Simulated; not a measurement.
# Na2H6GeO6, RPBE: a self-consistent calculation at fixed positions

Program: an electronic-structure code (development build), plane waves with its own PAW datasets. The cell is a known structure type with other elements put in, at an estimated volume. It was generated, and needn't be a real material.

## Input

Lengths are in Å, energies in eV and positions fractional. Keys for the starting density, mixing and convergence are left out.

```yaml
crystal:
  lattice:
    - [2.950517, 1.703486, 4.690612]
    - [-2.950517, 1.703486, 4.690612]
    - [0.0, -3.406962, 4.690612]
  atoms:
    - { symbol: Na, position: [0.3322, 0.3322, 0.3322] }
    - { symbol: Na, position: [0.6678, 0.6678, 0.6678] }
    - { symbol: H, position: [0.410708, 0.174656, 0.858802] }
    - { symbol: H, position: [0.858802, 0.410708, 0.174656] }
    - { symbol: H, position: [0.174656, 0.858802, 0.410708] }
    - { symbol: H, position: [0.589292, 0.825344, 0.141198] }
    - { symbol: H, position: [0.141198, 0.589292, 0.825344] }
    - { symbol: H, position: [0.825344, 0.141198, 0.589292] }
    - { symbol: Ge, position: [0.0, 0.0, 0.0] }
    - { symbol: O, position: [0.3692, 0.0837, 0.7886] }
    - { symbol: O, position: [0.7886, 0.3692, 0.0837] }
    - { symbol: O, position: [0.0837, 0.7886, 0.3692] }
    - { symbol: O, position: [0.6308, 0.9163, 0.2114] }
    - { symbol: O, position: [0.2114, 0.6308, 0.9163] }
    - { symbol: O, position: [0.9163, 0.2114, 0.6308] }
kpoints:
  mp_grid: { grid: [4, 4, 4], shift: [0.0, 0.0, 0.0] }
magnetization:
  spin_polarized: false
scf:
  occupations: { method: cold, width: 0.024 }
  lower_state_search: "off"
hamiltonian:
  pseudopotentials: { kind: paw }
  xc: rpbe
basis:
  ecutwfc: 420
```

## Result

- Free energy: -10793.6890 eV per cell, -719.5793 eV per atom (its zero depends on the PAW datasets)
- Energy extrapolated to zero smearing: -10793.6890 eV per cell
- Valence electrons: 74
- k-points at the start of the run: 14
- Spin: not polarised

Electrons near each atom are the smooth valence density's integral over a sphere (radii in Å: Na 1.40, H 0.66, Ge 1.40, O 0.95). The spheres may overlap, only waves up to 11 Å⁻¹ are summed, and the values aren't ionic charges.

| Atom | Electrons |
|---|---|
| Na 1 | 8.40 |
| Na 2 | 8.40 |
| H 3 | 1.07 |
| H 4 | 1.07 |
| H 5 | 1.07 |
| H 6 | 1.07 |
| H 7 | 1.07 |
| H 8 | 1.07 |
| Ge 9 | 13.14 |
| O 10 | 5.84 |
| O 11 | 5.84 |
| O 12 | 5.84 |
| O 13 | 5.84 |
| O 14 | 5.84 |
| O 15 | 5.84 |

Long-wave Fourier components of the smooth valence density, as its integral over the cell times exp(-iG·r), in electrons:

| h k l | d, Å | Re | Im |
|---|---|---|---|
| 0 0 1 | 4.803 | 8.83 | 0.00 |
| 0 1 0 | 4.803 | 8.83 | 0.00 |
| 1 0 0 | 4.803 | 8.83 | 0.00 |
| 1 1 1 | 4.691 | 24.7 | 0.00 |
| 0 1 1 | 4.135 | 6.25 | 0.00 |
| 1 0 1 | 4.135 | 6.25 | 0.00 |
| 1 1 0 | 4.135 | 6.25 | 0.00 |
| 0 1 -1 | 2.950 | 9.04 | 0.00 |
| 1 0 -1 | 2.950 | 9.04 | 0.00 |
| 1 -1 0 | 2.950 | 9.04 | 0.00 |
| 1 1 2 | 2.898 | 0.32 | 0.00 |
| 1 2 1 | 2.898 | 0.32 | 0.00 |
| 2 1 1 | 2.898 | 0.32 | 0.00 |
| 1 1 -1 | 2.514 | -2.54 | 0.00 |

This state isn't known to be the ground state.
